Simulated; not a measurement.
# Au2Sr2As2, PBE: a self-consistent calculation at fixed positions

Program: an electronic-structure code (development build), plane waves with its own PAW datasets. The cell is a known structure type with other elements put in, at an estimated volume. It was generated, and needn't be a real material.

## Input

Lengths are in Å, energies in eV and positions fractional. Keys for the starting density, mixing and convergence are left out.

```yaml
crystal:
  lattice:
    - [2.246883, 3.891714, 0.0]
    - [-2.246883, 3.891714, 0.0]
    - [0.0, 0.0, 8.364252]
  atoms:
    - { symbol: Au, position: [0.0, 0.0, 0.0] }
    - { symbol: Au, position: [0.0, 0.0, 0.5] }
    - { symbol: Sr, position: [0.3333, 0.3334, 0.25] }
    - { symbol: Sr, position: [0.6666, 0.6667, 0.75] }
    - { symbol: As, position: [0.3333, 0.3334, 0.75] }
    - { symbol: As, position: [0.6666, 0.6667, 0.25] }
kpoints:
  mp_grid: { grid: [5, 5, 2], shift: [0.0, 0.0, 0.0] }
magnetization:
  spin_polarized: false
scf:
  occupations: { method: fermi_dirac, width: 0.0343 }
  lower_state_search: "off"
hamiltonian:
  pseudopotentials: { kind: paw }
  xc: pbe
basis:
  ecutwfc: 420
```

## Result

- Free energy: -43098.3200 eV per cell, -7183.0533 eV per atom (its zero depends on the PAW datasets)
- Energy extrapolated to zero smearing: -43098.3079 eV per cell
- Valence electrons: 88
- k-points at the start of the run: 18
- Spin: not polarised

Electrons near each atom are the smooth valence density's integral over a sphere (radii in Å: Au 1.40, Sr 1.40, As 1.40). The spheres may overlap, only waves up to 11 Å⁻¹ are summed, and the values aren't ionic charges.

| Atom | Electrons |
|---|---|
| Au 1 | 17.68 |
| Au 2 | 17.68 |
| Sr 3 | 8.36 |
| Sr 4 | 8.36 |
| As 5 | 14.11 |
| As 6 | 14.11 |

Long-wave Fourier components of the smooth valence density, as its integral over the cell times exp(-iG·r), in electrons:

| h k l | d, Å | Re | Im |
|---|---|---|---|
| 0 0 2 | 4.182 | -7.70 | 0.00 |
| 0 1 0 | 3.892 | 10.6 | 0.01 |
| 1 0 0 | 3.892 | 10.6 | -0.01 |
| 1 1 0 | 3.892 | 10.6 | 0.00 |
| 0 1 1 | 3.529 | 9.70 | 0.00 |
| 0 1 -1 | 3.529 | -9.70 | 0.00 |
| 1 0 1 | 3.529 | 9.70 | 0.00 |
| 1 0 -1 | 3.529 | -9.70 | 0.00 |
| 1 1 1 | 3.529 | -9.70 | 0.00 |
| 1 1 -1 | 3.529 | 9.70 | 0.00 |
| 0 1 2 | 2.849 | 36.4 | 0.00 |
| 0 1 -2 | 2.849 | 36.4 | 0.00 |
| 1 0 2 | 2.849 | 36.4 | 0.00 |
| 1 0 -2 | 2.849 | 36.4 | 0.00 |

This state isn't known to be the ground state.
